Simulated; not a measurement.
# Ba2S6, r2SCAN0: a self-consistent calculation at fixed positions

Program: an electronic-structure code (development build), plane waves with its own PAW datasets. The cell is a known structure type with other elements put in, at an estimated volume. It was generated, and needn't be a real material.

## Input

Lengths are in Å, energies in eV and positions fractional. Keys for the starting density, mixing and convergence are left out.

```yaml
crystal:
  lattice:
    - [7.08441, 0.0, 0.0]
    - [0.0, 7.08441, 0.0]
    - [0.0, 0.0, 4.133342]
  atoms:
    - { symbol: Ba, position: [0.0, 0.0, 0.0] }
    - { symbol: Ba, position: [0.5, 0.5, 0.0] }
    - { symbol: S, position: [0.19189, 0.69189, 0.48317] }
    - { symbol: S, position: [0.69189, 0.80811, 0.51683] }
    - { symbol: S, position: [0.80811, 0.30811, 0.48317] }
    - { symbol: S, position: [0.30811, 0.19189, 0.51683] }
    - { symbol: S, position: [0.0, 0.5, 0.17332] }
    - { symbol: S, position: [0.5, 0.0, 0.82668] }
kpoints:
  mp_grid: { grid: [2, 2, 3], shift: [0, 0, 0] }
magnetization:
  spin_polarized: false
scf:
  occupations: { method: methfessel_paxton, width: 0.0758 }
hamiltonian:
  pseudopotentials: { kind: paw }
  xc: r2scan0
basis:
  ecutwfc: 500
```

## Result

The hybrid ran on the mesh above. Its free energy and density were then corrected to a 3×3×4 mesh, by adding the change that an r2SCAN run showed between the two meshes.

- Free energy: -17371.8151 eV per cell, -2171.4769 eV per atom (its zero depends on the PAW datasets)
- Valence electrons: 56
- k-points at the start of the run: 6
- Spin: not polarised

Electrons near each atom are the smooth valence density's integral over a sphere (radii in Å: Ba 1.40, S 1.32). The spheres may overlap, only waves up to 11 Å⁻¹ are summed, and the values aren't ionic charges.

| Atom | Electrons |
|---|---|
| Ba 1 | 7.31 |
| Ba 2 | 7.31 |
| S 3 | 5.21 |
| S 4 | 5.21 |
| S 5 | 5.21 |
| S 6 | 5.21 |
| S 7 | 5.12 |
| S 8 | 5.12 |

Long-wave Fourier components of the smooth valence density, as its integral over the cell times exp(-iG·r), in electrons:

| h k l | d, Å | Re | Im |
|---|---|---|---|
| 1 1 0 | 5.009 | 1.76 | 0.00 |
| 1 -1 0 | 5.009 | 1.76 | 0.00 |
| 0 0 1 | 4.133 | -1.39 | 0.00 |
| 0 1 1 | 3.570 | 0.00 | 6.05 |
| 0 1 -1 | 3.570 | 0.00 | -6.05 |
| 1 0 1 | 3.570 | 0.00 | -6.05 |
| 1 0 -1 | 3.570 | 0.00 | 6.05 |
| 0 2 0 | 3.542 | 5.25 | 0.00 |
| 2 0 0 | 3.542 | 5.25 | 0.00 |
| 1 1 1 | 3.188 | 6.21 | -1.21 |
| 1 1 -1 | 3.188 | 6.21 | 1.21 |
| 1 -1 1 | 3.188 | 6.21 | 1.21 |
| 1 -1 -1 | 3.188 | 6.21 | -1.21 |
| 1 2 0 | 3.168 | -7.00 | 0.00 |

This state isn't known to be the ground state.
